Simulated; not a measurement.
# Hg2P2S2, a composed functional: a self-consistent calculation at fixed positions

Program: an electronic-structure code (development build), plane waves with its own PAW datasets. The cell is a known structure type with other elements put in, at an estimated volume, with no exact symmetry. It was generated, and needn't be a real material.

## Input

Lengths are in Å, energies in eV and positions fractional. Keys for the starting density, mixing and convergence are left out.

```yaml
crystal:
  lattice:
    - [0.02491908, 0.01506083, 5.09768923]
    - [3.80159907, -0.03404309, 0.01813153]
    - [1.82952163, 6.2711305, -2.5208452]
  atoms:
    - { symbol: Hg, position: [0.606452, 0.921654, 0.240717] }
    - { symbol: Hg, position: [0.340028, 0.035963, 0.721031] }
    - { symbol: P, position: [0.352155, 0.383435, 0.985778] }
    - { symbol: P, position: [0.766061, 0.43754, 0.024784] }
    - { symbol: S, position: [0.22799, 0.765448, 0.454249] }
    - { symbol: S, position: [0.755813, 0.215796, 0.583105] }
kpoints:
  mp_grid: { grid: [4, 5, 3], shift: [0.5, 0.5, 0.5] }
magnetization:
  spin_polarized: false
scf:
  occupations: { method: fermi_dirac }
  lower_state_search: "off"
hamiltonian:
  pseudopotentials: { kind: paw }
  xc: { exchange: pbe, correlation: pbe }
basis:
  ecutwfc: 420
```

## Result

- Free energy: -30937.2851 eV per cell, -5156.2142 eV per atom (its zero depends on the PAW datasets)
- Energy extrapolated to zero smearing: -30937.2286 eV per cell
- Valence electrons: 62
- k-points at the start of the run: 30
- Spin: not polarised

Electrons near each atom are the smooth valence density's integral over a sphere (radii in Å: Hg 1.40, P 1.39, S 1.32). The spheres may overlap, only waves up to 11 Å⁻¹ are summed, and the values aren't ionic charges.

| Atom | Electrons |
|---|---|
| Hg 1 | 18.80 |
| Hg 2 | 18.81 |
| P 3 | 5.14 |
| P 4 | 4.53 |
| S 5 | 5.29 |
| S 6 | 5.10 |

Long-wave Fourier components of the smooth valence density, as its integral over the cell times exp(-iG·r), in electrons:

| h k l | d, Å | Re | Im |
|---|---|---|---|
| 0 0 1 | 6.295 | -3.51 | 0.58 |
| 1 0 0 | 4.735 | -22.3 | -2.96 |
| 1 0 -1 | 4.715 | -22.3 | 0.15 |
| 0 1 0 | 3.657 | 23.5 | 0.99 |
| 0 1 1 | 3.620 | 5.73 | -0.39 |
| 1 0 1 | 3.250 | 16.4 | 6.29 |
| 1 0 -2 | 3.230 | 14.1 | -1.97 |
| 0 0 2 | 3.147 | -17.5 | -7.27 |
| 1 1 0 | 3.061 | -15.7 | -5.94 |
| 1 -1 -1 | 3.033 | -16.2 | 0.96 |
| 0 1 -1 | 2.843 | -14.6 | -2.27 |
| 0 1 2 | 2.792 | -26.2 | -9.04 |
| 1 1 -1 | 2.765 | -12.4 | -2.38 |
| 1 -1 0 | 2.752 | -12.0 | -1.32 |

This state isn't known to be the ground state.
